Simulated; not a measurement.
# I6CsPt, r2SCAN: a self-consistent calculation at fixed positions

Program: an electronic-structure code (development build), plane waves with its own PAW datasets. The cell is a crystal's, with a point defect. It was generated, and needn't be a real material.

## Input

Lengths are in Å, energies in eV and positions fractional. Keys for the starting density, mixing and convergence are left out.

```yaml
crystal:
  lattice:
    - [-0.024266, 5.762496, 5.580312]
    - [5.737295, -0.046468, 5.602514]
    - [5.726202, 5.773604, -0.035375]
  atoms:
    - { symbol: I, position: [0.759131, 0.233852, 0.233093] }
    - { symbol: I, position: [0.23949, 0.773176, 0.224721] }
    - { symbol: I, position: [0.241469, 0.757658, 0.768894] }
    - { symbol: I, position: [0.756116, 0.240162, 0.771108] }
    - { symbol: I, position: [0.235967, 0.212338, 0.772552] }
    - { symbol: I, position: [0.762814, 0.760891, 0.231039] }
    - { symbol: Cs, position: [0.745567, 0.749761, 0.741809] }
    - { symbol: Pt, position: [0.012053, 0.989229, 0.002818] }
kpoints:
  mp_grid: { grid: [3, 3, 3], shift: [0.5, 0.0, 0.0] }
magnetization:
  spin_polarized: false
scf:
  occupations: { method: methfessel_paxton, width: 0.1825 }
  lower_state_search: "off"
hamiltonian:
  pseudopotentials: { kind: paw }
  xc: r2scan
basis:
  ecutwfc: 500
```

## Result

- Free energy: -63394.7199 eV per cell, -7924.3400 eV per atom (its zero depends on the PAW datasets)
- Energy extrapolated to zero smearing: -63394.7228 eV per cell
- Valence electrons: 129
- k-points at the start of the run: 14
- Spin: not polarised

Electrons near each atom are the smooth valence density's integral over a sphere (radii in Å: I 1.40, Cs 1.40, Pt 1.40). The spheres may overlap, only waves up to 11 Å⁻¹ are summed, and the values aren't ionic charges.

| Atom | Electrons |
|---|---|
| I 1 | 15.03 |
| I 2 | 15.07 |
| I 3 | 15.05 |
| I 4 | 15.02 |
| I 5 | 15.11 |
| I 6 | 15.04 |
| Cs 7 | 6.68 |
| Pt 8 | 17.04 |

Long-wave Fourier components of the smooth valence density, as its integral over the cell times exp(-iG·r), in electrons:

| h k l | d, Å | Re | Im |
|---|---|---|---|
| 0 1 0 | 6.627 | 25.9 | 8.17 |
| 0 0 1 | 6.611 | 27.3 | 6.46 |
| 1 0 0 | 6.593 | 21.5 | 5.62 |
| 1 1 1 | 6.556 | 26.5 | -6.82 |
| 1 0 1 | 5.791 | 38.2 | -3.18 |
| 0 1 1 | 5.744 | 38.1 | 1.13 |
| 1 1 0 | 5.609 | 38.4 | -2.87 |
| 1 -1 0 | 4.091 | -6.79 | -4.47 |
| 1 1 2 | 4.066 | -5.70 | 1.40 |
| 0 1 -1 | 4.049 | -5.22 | 0.77 |
| 1 0 -1 | 4.018 | -6.26 | -1.35 |
| 2 1 1 | 4.009 | -6.43 | -2.38 |
| 1 2 1 | 4.008 | -5.41 | -5.39 |
| 1 -1 1 | 3.494 | 9.89 | 1.03 |

This state isn't known to be the ground state.
